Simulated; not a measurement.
# Na2O4, PBE: a self-consistent calculation at fixed positions

Program: an electronic-structure code (development build), plane waves with its own PAW datasets. The cell matches entry 4124631 of the Crystallography Open Database, at 0.973 times its volume per atom.

## Input

Lengths are in Å, energies in eV and positions fractional. Keys for the starting density, mixing and convergence are left out.

```yaml
crystal:
  lattice:
    - [4.220931, 0.0, 0.0]
    - [0.0, 5.489192, 0.0]
    - [0.0, 0.0, 3.408451]
  atoms:
    - { symbol: Na, position: [0.0, 0.0, 0.0] }
    - { symbol: Na, position: [0.5, 0.5, 0.5] }
    - { symbol: O, position: [0.12, 0.43, 0.0] }
    - { symbol: O, position: [0.88, 0.57, 0.0] }
    - { symbol: O, position: [0.62, 0.07, 0.5] }
    - { symbol: O, position: [0.38, 0.93, 0.5] }
kpoints:
  mp_grid: { grid: [4, 4, 5], shift: [0.0, 0.5, 0.5] }
magnetization:
  spin_polarized: false
scf:
  occupations: { method: fermi_dirac }
  lower_state_search: "off"
hamiltonian:
  pseudopotentials: { kind: paw }
  xc: pbe
basis:
  ecutwfc: 420
```

## Result

- Free energy: -5236.9600 eV per cell, -872.8267 eV per atom (its zero depends on the PAW datasets)
- Energy extrapolated to zero smearing: -5236.8101 eV per cell
- Valence electrons: 42
- k-points at the start of the run: 18
- Spin: not polarised

Electrons near each atom are the smooth valence density's integral over a sphere (radii in Å: Na 1.40, O 0.95). The spheres may overlap, only waves up to 11 Å⁻¹ are summed, and the values aren't ionic charges.

| Atom | Electrons |
|---|---|
| Na 1 | 8.41 |
| Na 2 | 8.41 |
| O 3 | 5.91 |
| O 4 | 5.91 |
| O 5 | 5.91 |
| O 6 | 5.91 |

Long-wave Fourier components of the smooth valence density, as its integral over the cell times exp(-iG·r), in electrons:

| h k l | d, Å | Re | Im |
|---|---|---|---|
| 1 1 0 | 3.346 | 1.92 | 0.00 |
| 1 -1 0 | 3.346 | 1.92 | 0.00 |
| 0 1 1 | 2.896 | -2.13 | 0.00 |
| 0 1 -1 | 2.896 | -2.13 | 0.00 |
| 0 2 0 | 2.745 | 23.1 | 0.00 |
| 1 0 1 | 2.652 | 24.1 | 0.00 |
| 1 0 -1 | 2.652 | 24.1 | 0.00 |
| 1 1 1 | 2.388 | -4.28 | 0.00 |
| 1 1 -1 | 2.388 | -4.28 | 0.00 |
| 1 -1 1 | 2.388 | 4.28 | 0.00 |
| 1 -1 -1 | 2.388 | 4.28 | 0.00 |
| 1 2 0 | 2.301 | 7.63 | 0.00 |
| 1 -2 0 | 2.301 | -7.63 | 0.00 |
| 2 0 0 | 2.111 | 11.4 | 0.00 |

This state isn't known to be the ground state.
